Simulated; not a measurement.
# Se2NaCr, ωPBEh: a self-consistent calculation at fixed positions

Program: an electronic-structure code (development build), plane waves with its own PAW datasets. The cell is a known structure type with other elements put in, then strained and with its atoms displaced. It was generated, and needn't be a real material.

## Input

Lengths are in Å, energies in eV and positions fractional. Keys for the starting density, mixing and convergence are left out.

```yaml
crystal:
  lattice:
    - [3.798082, -0.078546, 0.071679]
    - [-1.967064, 3.177172, -0.026756]
    - [-1.7885, 1.104733, 6.476001]
  atoms:
    - { symbol: Se, position: [0.232383, 0.719583, 0.763074] }
    - { symbol: Se, position: [0.76126, 0.314329, 0.228852] }
    - { symbol: Na, position: [0.481865, 0.547501, 0.498845] }
    - { symbol: Cr, position: [0.945576, 0.046747, 0.019773], spin: 3.0 }
kpoints:
  mp_grid: { grid: [3, 4, 2], shift: [0, 0, 0] }
magnetization:
  spin_polarized: true
scf:
  occupations: { method: fermi_dirac }
hamiltonian:
  pseudopotentials: { kind: paw }
  xc: wpbeh
basis:
  ecutwfc: 420
```

## Result

The hybrid ran on the mesh above. Its free energy and density were then corrected to a 6×6×3 mesh, by adding the change that a PBE run showed between the two meshes.

- Free energy: -15808.2091 eV per cell, -3952.0523 eV per atom (its zero depends on the PAW datasets)
- Valence electrons: 55
- k-points at the start of the run: 14
- Spin: collinear
- Total spin moment of the cell: about 3.0 μB

Electrons near each atom are the smooth valence density's integral over a sphere (radii in Å: Se 1.40, Na 1.40, Cr 1.40). The spheres may overlap, only waves up to 11 Å⁻¹ are summed, and the values aren't ionic charges. The spin moments are the program's own, from other spheres that don't overlap.

| Atom | Electrons | Spin moment, μB |
|---|---|---|
| Se 1 | 15.14 | -0.13 |
| Se 2 | 15.26 | -0.10 |
| Na 3 | 8.47 | -0.01 |
| Cr 4 | 13.12 | 2.93 |

Long-wave Fourier components of the smooth valence density, as the integral over the cell of the density times exp(-iG·r), in electrons:

| h k l | d, Å | Re | Im |
|---|---|---|---|
| 0 0 1 | 6.505 | 7.40 | -1.49 |
| 0 0 2 | 3.252 | -6.13 | -3.45 |
| 1 -1 -1 | 3.246 | 3.03 | 4.21 |
| 1 0 0 | 3.163 | 4.35 | 2.49 |
| 1 -1 0 | 3.163 | -8.03 | 5.69 |
| 0 1 0 | 3.093 | -3.88 | -0.07 |
| 1 0 -1 | 2.997 | -6.52 | 5.05 |
| 0 1 1 | 2.992 | -6.53 | -3.98 |
| 1 0 1 | 2.714 | 35.1 | 3.58 |
| 1 -1 -2 | 2.700 | 31.5 | 10.8 |
| 0 1 -1 | 2.629 | 32.4 | -5.71 |
| 1 -1 1 | 2.563 | -4.40 | 0.70 |
| 0 1 2 | 2.453 | 2.62 | -2.57 |
| 1 0 -2 | 2.425 | -5.02 | 4.04 |

This state isn't known to be the ground state. The atoms' spin moments are those before the correction to the finer mesh.
